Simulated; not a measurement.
# Au6Ge2Ta2, BLYP: a self-consistent calculation at fixed positions

Program: an electronic-structure code (development build), plane waves with its own PAW datasets. The cell is a known structure type with other elements put in, at an estimated volume. It was generated, and needn't be a real material.

## Input

Lengths are in Å, energies in eV and positions fractional. Keys for the starting density, mixing and convergence are left out.

```yaml
crystal:
  lattice:
    - [5.971936, 0.0, 0.0]
    - [0.0, 5.971936, 0.0]
    - [0.0, 0.0, 5.251544]
  atoms:
    - { symbol: Au, position: [0.0, 0.5, 0.5] }
    - { symbol: Au, position: [0.0, 0.0, 0.5] }
    - { symbol: Au, position: [0.5, 0.0, 0.5] }
    - { symbol: Au, position: [0.5, 0.5, 0.5] }
    - { symbol: Au, position: [0.25, 0.25, 0.82043] }
    - { symbol: Au, position: [0.75, 0.75, 0.17957] }
    - { symbol: Ge, position: [0.25, 0.25, 0.2665] }
    - { symbol: Ge, position: [0.75, 0.75, 0.7335] }
    - { symbol: Ta, position: [0.25, 0.75, 0.0] }
    - { symbol: Ta, position: [0.75, 0.25, 0.0] }
kpoints:
  mp_grid: { grid: [3, 3, 4], shift: [0.5, 0.5, 0.5] }
magnetization:
  spin_polarized: false
scf:
  occupations: { method: gaussian, width: 0.1093 }
  lower_state_search: "off"
hamiltonian:
  pseudopotentials: { kind: paw }
  xc: blyp
basis:
  ecutwfc: 420
```

## Result

- Free energy: -107572.1472 eV per cell, -10757.2147 eV per atom (its zero depends on the PAW datasets)
- Energy extrapolated to zero smearing: -107572.1324 eV per cell
- Valence electrons: 168
- k-points at the start of the run: 6
- Spin: not polarised

Electrons near each atom are the smooth valence density's integral over a sphere (radii in Å: Au 1.40, Ge 1.40, Ta 1.40). The spheres may overlap, only waves up to 11 Å⁻¹ are summed, and the values aren't ionic charges.

| Atom | Electrons |
|---|---|
| Au 1 | 18.08 |
| Au 2 | 18.08 |
| Au 3 | 18.08 |
| Au 4 | 18.08 |
| Au 5 | 18.15 |
| Au 6 | 18.15 |
| Ge 7 | 13.59 |
| Ge 8 | 13.59 |
| Ta 9 | 10.68 |
| Ta 10 | 10.68 |

Long-wave Fourier components of the smooth valence density, as its integral over the cell times exp(-iG·r), in electrons:

| h k l | d, Å | Re | Im |
|---|---|---|---|
| 0 0 1 | 5.252 | -32.8 | 0.00 |
| 1 1 0 | 4.223 | -34.3 | 0.00 |
| 1 -1 0 | 4.223 | 34.3 | 0.00 |
| 0 1 1 | 3.944 | 3.71 | 0.00 |
| 0 1 -1 | 3.944 | -3.71 | 0.00 |
| 1 0 1 | 3.944 | 3.71 | 0.00 |
| 1 0 -1 | 3.944 | -3.71 | 0.00 |
| 1 1 1 | 3.291 | 5.38 | 0.00 |
| 1 1 -1 | 3.291 | 5.38 | 0.00 |
| 1 -1 1 | 3.291 | -5.38 | 0.00 |
| 1 -1 -1 | 3.291 | -5.38 | 0.00 |
| 0 2 0 | 2.986 | -8.60 | 0.00 |
| 2 0 0 | 2.986 | -8.60 | 0.00 |
| 0 0 2 | 2.626 | 21.6 | 0.00 |

This state isn't known to be the ground state.
